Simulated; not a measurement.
# Sn3Rh3Dy3, PBE: a self-consistent calculation at fixed positions

Program: an electronic-structure code (development build), plane waves with its own PAW datasets. The cell is a known structure type with other elements put in, at an estimated volume. It was generated, and needn't be a real material.

## Input

Lengths are in Å, energies in eV and positions fractional. Keys for the starting density, mixing and convergence are left out.

```yaml
crystal:
  lattice:
    - [3.79958754, 6.58107811, 0.0]
    - [-3.79958754, 6.58107811, 0.0]
    - [0.0, 0.0, 3.79807738]
  atoms:
    - { symbol: Sn, position: [0.73784, 0.26216, 0.5] }
    - { symbol: Sn, position: [0.26216, 0.0, 0.5] }
    - { symbol: Sn, position: [0.0, 0.73784, 0.5] }
    - { symbol: Rh, position: [0.0, 0.0, 0.0], spin: 1.0 }
    - { symbol: Dy, position: [0.40395, 0.59605, 0.0], spin: -5.0 }
    - { symbol: Dy, position: [0.59605, 0.0, 0.0], spin: 5.0 }
    - { symbol: Dy, position: [0.0, 0.40395, 0.0], spin: -5.0 }
    - { symbol: Rh, position: [0.3333, 0.3334, 0.5], spin: 1.0 }
    - { symbol: Rh, position: [0.6667, 0.6666, 0.5], spin: -1.0 }
kpoints:
  mp_grid: { grid: [3, 3, 5], shift: [0.0, 0.0, 0.5] }
magnetization:
  spin_polarized: true
scf:
  occupations: { method: fermi_dirac, width: 0.066 }
hamiltonian:
  pseudopotentials: { kind: paw }
  xc: pbe
basis:
  ecutwfc: 420
```

## Result

- Free energy: -69104.8227 eV per cell, -7678.3136 eV per atom (its zero depends on the PAW datasets)
- Energy extrapolated to zero smearing: -69104.6654 eV per cell
- Valence electrons: 153
- k-points at the start of the run: 15
- Spin: collinear
- Total spin moment of the cell: about -4.8 μB

Electrons near each atom are the smooth valence density's integral over a sphere (radii in Å: Sn 1.40, Rh 1.40, Dy 1.40). The spheres may overlap, only waves up to 11 Å⁻¹ are summed, and the values aren't ionic charges. The spin moments are the program's own, from other spheres that don't overlap.

| Atom | Electrons | Spin moment, μB |
|---|---|---|
| Sn 1 | 12.39 | 0.00 |
| Sn 2 | 12.39 | 0.00 |
| Sn 3 | 12.39 | 0.00 |
| Rh 4 | 16.39 | -0.01 |
| Dy 5 | 17.85 | -4.73 |
| Dy 6 | 17.85 | 4.73 |
| Dy 7 | 17.85 | -4.73 |
| Rh 8 | 16.28 | -0.02 |
| Rh 9 | 16.28 | -0.02 |

Long-wave Fourier components of the smooth valence density, as its integral over the cell times exp(-iG·r), in electrons:

| h k l | d, Å | Re | Im |
|---|---|---|---|
| 0 1 0 | 6.581 | -1.13 | 0.00 |
| 1 0 0 | 6.581 | -1.11 | 0.00 |
| 1 1 0 | 6.581 | -1.11 | 0.00 |
| 1 -1 0 | 3.800 | 8.14 | 9.27 |
| 1 2 0 | 3.800 | 8.14 | 9.27 |
| 2 1 0 | 3.800 | 8.15 | -9.27 |
| 0 0 1 | 3.798 | 1.72 | 0.00 |
| 0 2 0 | 3.291 | 14.3 | 0.00 |
| 2 0 0 | 3.291 | 14.3 | 0.00 |
| 2 2 0 | 3.291 | 14.3 | 0.00 |
| 0 1 1 | 3.290 | 7.09 | 0.00 |
| 0 1 -1 | 3.290 | 7.09 | 0.00 |
| 1 0 1 | 3.290 | 7.08 | 0.00 |
| 1 0 -1 | 3.290 | 7.08 | 0.00 |

This state isn't known to be the ground state. An open f shell has many self-consistent states, and a run often ends in a higher one.
